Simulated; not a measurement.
# H8O16S4, PBE: a self-consistent calculation at fixed positions

Program: an electronic-structure code (development build), plane waves with its own PAW datasets. The cell is strained, with displaced atoms. It was generated, and needn't be a real material.

## Input

Lengths are in Å, energies in eV and positions fractional. Keys for the starting density, mixing and convergence are left out.

```yaml
crystal:
  lattice:
    - [4.096333, 7.454229, -0.126156]
    - [3.888924, -2.366825, -0.014413]
    - [-0.898624, -2.38174, -8.250667]
  atoms:
    - { symbol: H, position: [0.421776, 0.930251, 0.628988] }
    - { symbol: H, position: [0.913738, 0.437363, 0.626969] }
    - { symbol: H, position: [0.178919, 0.972022, 0.877471] }
    - { symbol: H, position: [0.680028, 0.47004, 0.872762] }
    - { symbol: H, position: [0.080143, 0.574793, 0.379343] }
    - { symbol: H, position: [0.58474, 0.075063, 0.374463] }
    - { symbol: H, position: [0.315295, 0.536674, 0.118986] }
    - { symbol: H, position: [0.82141, 0.019236, 0.127391] }
    - { symbol: O, position: [0.37838, 0.636048, 0.678053] }
    - { symbol: O, position: [0.868218, 0.126728, 0.674595] }
    - { symbol: O, position: [0.285374, 0.200774, 0.823586] }
    - { symbol: O, position: [0.784646, 0.7188, 0.824642] }
    - { symbol: O, position: [0.125956, 0.874133, 0.326456] }
    - { symbol: O, position: [0.626666, 0.36102, 0.322033] }
    - { symbol: O, position: [0.212619, 0.29529, 0.169699] }
    - { symbol: O, position: [0.716124, 0.785648, 0.173029] }
    - { symbol: O, position: [0.433532, 0.133946, 0.629372] }
    - { symbol: O, position: [0.939902, 0.645196, 0.627777] }
    - { symbol: O, position: [0.088328, 0.829893, 0.878475] }
    - { symbol: O, position: [0.59511, 0.326886, 0.878741] }
    - { symbol: O, position: [0.056357, 0.365663, 0.372256] }
    - { symbol: O, position: [0.559043, 0.86312, 0.377522] }
    - { symbol: O, position: [0.413305, 0.664596, 0.126379] }
    - { symbol: O, position: [0.915652, 0.171476, 0.127281] }
    - { symbol: S, position: [0.386318, 0.366815, 0.751542] }
    - { symbol: S, position: [0.894323, 0.866013, 0.755108] }
    - { symbol: S, position: [0.113524, 0.131208, 0.245969] }
    - { symbol: S, position: [0.609313, 0.632667, 0.246196] }
kpoints:
  mp_grid: { grid: [3, 4, 2], shift: [0.5, 0.0, 0.0] }
magnetization:
  spin_polarized: false
scf:
  occupations: { method: cold, width: 0.2216 }
  lower_state_search: "off"
hamiltonian:
  pseudopotentials: { kind: paw }
  xc: pbe
basis:
  ecutwfc: 420
```

## Result

- Free energy: -12796.7695 eV per cell, -457.0275 eV per atom (its zero depends on the PAW datasets)
- Energy extrapolated to zero smearing: -12796.7695 eV per cell
- Valence electrons: 128
- k-points at the start of the run: 14
- Spin: not polarised

Electrons near each atom are the smooth valence density's integral over a sphere (radii in Å: H 0.66, O 0.95, S 1.32). The spheres may overlap, only waves up to 11 Å⁻¹ are summed, and the values aren't ionic charges.

| Atom | Electrons |
|---|---|
| H 1 | 1.18 |
| H 2 | 1.08 |
| H 3 | 1.02 |
| H 4 | 1.08 |
| H 5 | 1.07 |
| H 6 | 1.06 |
| H 7 | 1.01 |
| H 8 | 0.91 |
| O 9 | 6.11 |
| O 10 | 6.13 |
| O 11 | 6.06 |
| O 12 | 6.06 |
| O 13 | 6.15 |
| O 14 | 6.09 |
| O 15 | 6.05 |
| O 16 | 6.03 |
| O 17 | 5.98 |
| O 18 | 5.95 |
| O 19 | 5.88 |
| O 20 | 5.82 |
| O 21 | 5.89 |
| O 22 | 5.87 |
| O 23 | 5.89 |
| O 24 | 5.83 |
| S 25 | 9.60 |
| S 26 | 9.90 |
| S 27 | 9.74 |
| S 28 | 9.47 |

Long-wave Fourier components of the smooth valence density, as its integral over the cell times exp(-iG·r), in electrons:

| h k l | d, Å | Re | Im |
|---|---|---|---|
| 0 0 1 | 8.286 | 1.07 | 0.12 |
| 1 0 0 | 8.168 | 0.27 | 0.15 |
| 1 0 -1 | 6.836 | 0.15 | 0.23 |
| 1 0 1 | 5.150 | 0.15 | -0.31 |
| 0 1 0 | 4.543 | 0.94 | 0.33 |
| 1 0 -2 | 4.190 | 0.51 | -0.32 |
| 2 0 -1 | 4.145 | 22.4 | 0.10 |
| 0 0 2 | 4.143 | -37.8 | -0.30 |
| 2 0 0 | 4.084 | 7.44 | 0.02 |
| 0 1 1 | 4.065 | -1.30 | 0.88 |
| 1 -1 0 | 4.021 | 20.5 | -0.29 |
| 1 1 0 | 3.922 | 0.17 | -0.14 |
| 0 1 -1 | 3.907 | 0.21 | -1.41 |
| 1 -1 -1 | 3.900 | -6.99 | -0.15 |

This state isn't known to be the ground state.
